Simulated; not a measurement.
# Si2Al2Sr3, PBE: a self-consistent calculation at fixed positions

Program: an electronic-structure code (development build), plane waves with its own PAW datasets. The cell matches entry 7221268 of the Crystallography Open Database, at 0.973 times its volume per atom.

## Input

Lengths are in Å, energies in eV and positions fractional. Keys for the starting density, mixing and convergence are left out.

```yaml
crystal:
  lattice:
    - [0.0, 0.0, 4.781615]
    - [4.033404, 0.0, 0.0]
    - [2.016702, 9.410119, -2.390807]
  atoms:
    - { symbol: Si, position: [0.361, 0.639, 0.722] }
    - { symbol: Si, position: [0.639, 0.361, 0.278] }
    - { symbol: Al, position: [0.434, 0.066, 0.868] }
    - { symbol: Al, position: [0.566, 0.934, 0.132] }
    - { symbol: Sr, position: [0.0, 0.5, 0.0] }
    - { symbol: Sr, position: [0.185, 0.815, 0.37] }
    - { symbol: Sr, position: [0.815, 0.185, 0.63] }
kpoints:
  mp_grid: { grid: [4, 5, 2], shift: [0.0, 0.5, 0.5] }
magnetization:
  spin_polarized: false
scf:
  occupations: { method: fermi_dirac }
  lower_state_search: "off"
hamiltonian:
  pseudopotentials: { kind: paw }
  xc: pbe
basis:
  ecutwfc: 420
```

## Result

- Free energy: -12981.9799 eV per cell, -1854.5686 eV per atom (its zero depends on the PAW datasets)
- Energy extrapolated to zero smearing: -12981.9407 eV per cell
- Valence electrons: 44
- k-points at the start of the run: 20
- Spin: not polarised

Electrons near each atom are the smooth valence density's integral over a sphere (radii in Å: Si 1.40, Al 1.40, Sr 1.40). The spheres may overlap, only waves up to 11 Å⁻¹ are summed, and the values aren't ionic charges.

| Atom | Electrons |
|---|---|
| Si 1 | 3.34 |
| Si 2 | 3.34 |
| Al 3 | 2.27 |
| Al 4 | 2.27 |
| Sr 5 | 8.08 |
| Sr 6 | 8.08 |
| Sr 7 | 8.08 |

Long-wave Fourier components of the smooth valence density, as its integral over the cell times exp(-iG·r), in electrons:

| h k l | d, Å | Re | Im |
|---|---|---|---|
| 0 0 1 | 9.410 | -1.04 | 0.00 |
| 0 0 2 | 4.705 | 0.97 | 0.00 |
| 1 0 0 | 4.634 | 6.25 | 0.00 |
| 1 0 -1 | 4.634 | 6.25 | 0.00 |
| 0 1 0 | 3.944 | -1.62 | 0.00 |
| 0 1 1 | 3.944 | -1.62 | 0.00 |
| 1 0 -2 | 3.803 | -2.54 | 0.00 |
| 1 0 1 | 3.803 | -2.54 | 0.00 |
| 0 1 2 | 3.393 | -11.9 | 0.00 |
| 0 1 -1 | 3.393 | -11.9 | 0.00 |
| 0 0 3 | 3.137 | 12.9 | 0.00 |
| 1 1 0 | 3.083 | 6.06 | 0.00 |
| 1 -1 -1 | 3.083 | 6.05 | 0.00 |
| 1 0 2 | 2.958 | 13.8 | 0.00 |

This state isn't known to be the ground state.
